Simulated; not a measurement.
# NiAg3N, a composed functional: a self-consistent calculation at fixed positions

Program: an electronic-structure code (development build), plane waves with its own PAW datasets. The cell is a known structure type with other elements put in, at an estimated volume. It was generated, and needn't be a real material.

## Input

Lengths are in Å, energies in eV and positions fractional. Keys for the starting density, mixing and convergence are left out.

```yaml
crystal:
  lattice:
    - [4.263014, 0.0, 0.0]
    - [0.0, 4.263014, 0.0]
    - [0.0, 0.0, 4.263014]
  atoms:
    - { symbol: Ni, position: [0.0, 0.0, 0.0] }
    - { symbol: Ag, position: [0.0, 0.5, 0.5] }
    - { symbol: Ag, position: [0.5, 0.0, 0.5] }
    - { symbol: Ag, position: [0.5, 0.5, 0.0] }
    - { symbol: "N", position: [0.5, 0.5, 0.5] }
kpoints:
  mp_grid: { grid: [4, 4, 4], shift: [0.5, 0.5, 0.5] }
magnetization:
  spin_polarized: false
scf:
  occupations: { method: fermi_dirac, width: 0.0198 }
  lower_state_search: "off"
hamiltonian:
  pseudopotentials: { kind: paw }
  xc: { exchange: r2scan, correlation: pbe }
basis:
  ecutwfc: 500
```

## Result

- Free energy: -29035.9291 eV per cell, -5807.1858 eV per atom (its zero depends on the PAW datasets)
- Energy extrapolated to zero smearing: -29035.9247 eV per cell
- Valence electrons: 80
- k-points at the start of the run: 4
- Spin: not polarised

Electrons near each atom are the smooth valence density's integral over a sphere (radii in Å: Ni 1.38, Ag 1.40, N 1.02). The spheres may overlap, only waves up to 11 Å⁻¹ are summed, and the values aren't ionic charges.

| Atom | Electrons |
|---|---|
| Ni 1 | 17.13 |
| Ag 2 | 18.16 |
| Ag 3 | 18.16 |
| Ag 4 | 18.16 |
| N 5 | 4.90 |

Long-wave Fourier components of the smooth valence density, as its integral over the cell times exp(-iG·r), in electrons:

| h k l | d, Å | Re | Im |
|---|---|---|---|
| 0 0 1 | 4.263 | -3.86 | 0.00 |
| 0 1 0 | 4.263 | -3.86 | 0.00 |
| 1 0 0 | 4.263 | -3.86 | 0.00 |
| 0 1 1 | 3.014 | 4.37 | 0.00 |
| 0 1 -1 | 3.014 | 4.37 | 0.00 |
| 1 0 1 | 3.014 | 4.37 | 0.00 |
| 1 0 -1 | 3.014 | 4.37 | 0.00 |
| 1 1 0 | 3.014 | 4.37 | 0.00 |
| 1 -1 0 | 3.014 | 4.37 | 0.00 |
| 1 1 1 | 2.461 | 41.5 | 0.00 |
| 1 1 -1 | 2.461 | 41.5 | 0.00 |
| 1 -1 1 | 2.461 | 41.5 | 0.00 |
| 1 -1 -1 | 2.461 | 41.5 | 0.00 |
| 0 0 2 | 2.131 | 40.8 | 0.00 |

This state isn't known to be the ground state.
